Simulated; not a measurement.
# Cl4S4Bi4, PBE: a self-consistent calculation at fixed positions

Program: an electronic-structure code (development build), plane waves with its own PAW datasets. The cell is a crystal's, with a point defect. It was generated, and needn't be a real material. It carries a charge of -1 e.

## Input

Lengths are in Å, energies in eV and positions fractional. Keys for the starting density, mixing and convergence are left out.

```yaml
crystal:
  lattice:
    - [7.703717, -0.069845, -0.01996]
    - [-0.036005, 3.917146, 0.001187]
    - [-0.025732, 0.002968, 9.668667]
  atoms:
    - { symbol: Cl, position: [0.812715, 0.243837, 0.943915] }
    - { symbol: S, position: [0.68464, 0.757185, 0.454557] }
    - { symbol: S, position: [0.330356, 0.242817, 0.556751] }
    - { symbol: S, position: [0.17569, 0.744342, 0.057364] }
    - { symbol: Bi, position: [0.145435, 0.257898, 0.869755] }
    - { symbol: Bi, position: [0.364635, 0.756649, 0.371201] }
    - { symbol: Bi, position: [0.643535, 0.275602, 0.630603] }
    - { symbol: Bi, position: [0.861798, 0.741008, 0.131729] }
    - { symbol: S, position: [0.518464, 0.245204, 0.203995] }
    - { symbol: Cl, position: [0.965925, 0.74641, 0.689169] }
    - { symbol: Cl, position: [0.024843, 0.286769, 0.31578] }
    - { symbol: Cl, position: [0.475352, 0.752618, 0.799557] }
kpoints:
  mp_grid: { grid: [3, 5, 2], shift: [0.5, 0.5, 0.5] }
magnetization:
  spin_polarized: false
scf:
  occupations: { method: fermi_dirac }
  lower_state_search: "off"
hamiltonian:
  pseudopotentials: { kind: paw }
  xc: pbe
total_charge: -1
basis:
  ecutwfc: 420
```

## Result

- Free energy: -57508.8581 eV per cell, -4792.4048 eV per atom (its zero depends on the PAW datasets)
- Energy extrapolated to zero smearing: -57508.7764 eV per cell
- Valence electrons: 113
- k-points at the start of the run: 15
- Spin: not polarised

Electrons near each atom are the smooth valence density's integral over a sphere (radii in Å: Cl 1.28, S 1.32, Bi 1.40). The spheres may overlap, only waves up to 11 Å⁻¹ are summed, and the values aren't ionic charges.

| Atom | Electrons |
|---|---|
| Cl 1 | 6.29 |
| S 2 | 5.39 |
| S 3 | 5.43 |
| S 4 | 5.36 |
| Bi 5 | 12.68 |
| Bi 6 | 12.77 |
| Bi 7 | 12.81 |
| Bi 8 | 12.71 |
| S 9 | 5.22 |
| Cl 10 | 6.22 |
| Cl 11 | 6.20 |
| Cl 12 | 6.23 |

Long-wave Fourier components of the smooth valence density, as the integral over the cell of the density times exp(-iG·r), in electrons:

| h k l | d, Å | Re | Im |
|---|---|---|---|
| 0 0 1 | 9.669 | -0.91 | 1.62 |
| 1 0 0 | 7.703 | 0.53 | 1.31 |
| 1 0 -1 | 6.040 | 22.8 | 1.09 |
| 1 0 1 | 6.009 | 20.9 | -1.13 |
| 0 0 2 | 4.834 | -4.35 | 0.98 |
| 1 0 -2 | 4.104 | -23.7 | 1.52 |
| 1 0 2 | 4.085 | 24.2 | 0.11 |
| 0 1 0 | 3.917 | -2.82 | 0.24 |
| 2 0 0 | 3.851 | -0.64 | 2.17 |
| 0 1 1 | 3.631 | 16.7 | -1.10 |
| 0 1 -1 | 3.629 | -16.1 | -0.30 |
| 2 0 -1 | 3.584 | -19.8 | 0.82 |
| 2 0 1 | 3.571 | 15.7 | -1.11 |
| 1 -1 0 | 3.517 | -1.44 | -0.34 |

This state isn't known to be the ground state.
